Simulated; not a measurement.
# In3Tb, BLYP: a self-consistent calculation at fixed positions

Program: an electronic-structure code (development build), plane waves with its own PAW datasets. The cell is strained, with displaced atoms. It was generated, and needn't be a real material.

## Input

Lengths are in Å, energies in eV and positions fractional. Keys for the starting density, mixing and convergence are left out.

```yaml
crystal:
  lattice:
    - [4.575741, 0.01744, -0.023371]
    - [0.01744, 4.560417, -0.009012]
    - [-0.023371, -0.009012, 4.598993]
  atoms:
    - { symbol: In, position: [0.986339, 0.507597, 0.502578] }
    - { symbol: In, position: [0.495145, 0.988008, 0.486755] }
    - { symbol: In, position: [0.513653, 0.496353, 0.006991] }
    - { symbol: Tb, position: [0.009526, 0.991998, 0.006252] }
kpoints:
  mp_grid: { grid: [4, 4, 4], shift: [0.5, 0.0, 0.5] }
magnetization:
  spin_polarized: false
scf:
  occupations: { method: fermi_dirac }
  lower_state_search: "off"
hamiltonian:
  pseudopotentials: { kind: paw }
  xc: blyp
basis:
  ecutwfc: 420
```

## Result

- Free energy: -26803.0262 eV per cell, -6700.7566 eV per atom (its zero depends on the PAW datasets)
- Energy extrapolated to zero smearing: -26802.7100 eV per cell
- Valence electrons: 58
- k-points at the start of the run: 32
- Spin: not polarised

Electrons near each atom are the smooth valence density's integral over a sphere (radii in Å: In 1.40, Tb 1.40). The spheres may overlap, only waves up to 11 Å⁻¹ are summed, and the values aren't ionic charges.

| Atom | Electrons |
|---|---|
| In 1 | 11.56 |
| In 2 | 11.56 |
| In 3 | 11.56 |
| Tb 4 | 16.96 |

Long-wave Fourier components of the smooth valence density, as its integral over the cell times exp(-iG·r), in electrons:

| h k l | d, Å | Re | Im |
|---|---|---|---|
| 0 0 1 | 4.599 | 4.94 | -1.71 |
| 1 0 0 | 4.575 | 4.90 | 0.51 |
| 0 1 0 | 4.560 | 4.90 | 1.75 |
| 1 0 -1 | 3.260 | 4.23 | -1.16 |
| 0 1 -1 | 3.244 | 4.15 | 0.38 |
| 1 1 0 | 3.242 | 4.22 | -1.78 |
| 0 1 1 | 3.232 | 4.27 | -1.49 |
| 1 0 1 | 3.227 | 4.14 | 0.18 |
| 1 -1 0 | 3.218 | 4.12 | -2.94 |
| 1 1 -1 | 2.662 | 30.7 | 0.70 |
| 1 -1 -1 | 2.642 | 30.3 | -1.03 |
| 1 1 1 | 2.638 | 30.3 | 0.18 |
| 1 -1 1 | 2.631 | 30.1 | -1.52 |
| 0 0 2 | 2.299 | 26.1 | -0.47 |

A later search on this cell and these settings reached a state 8.4 meV per atom lower, so the state above isn't the ground state.
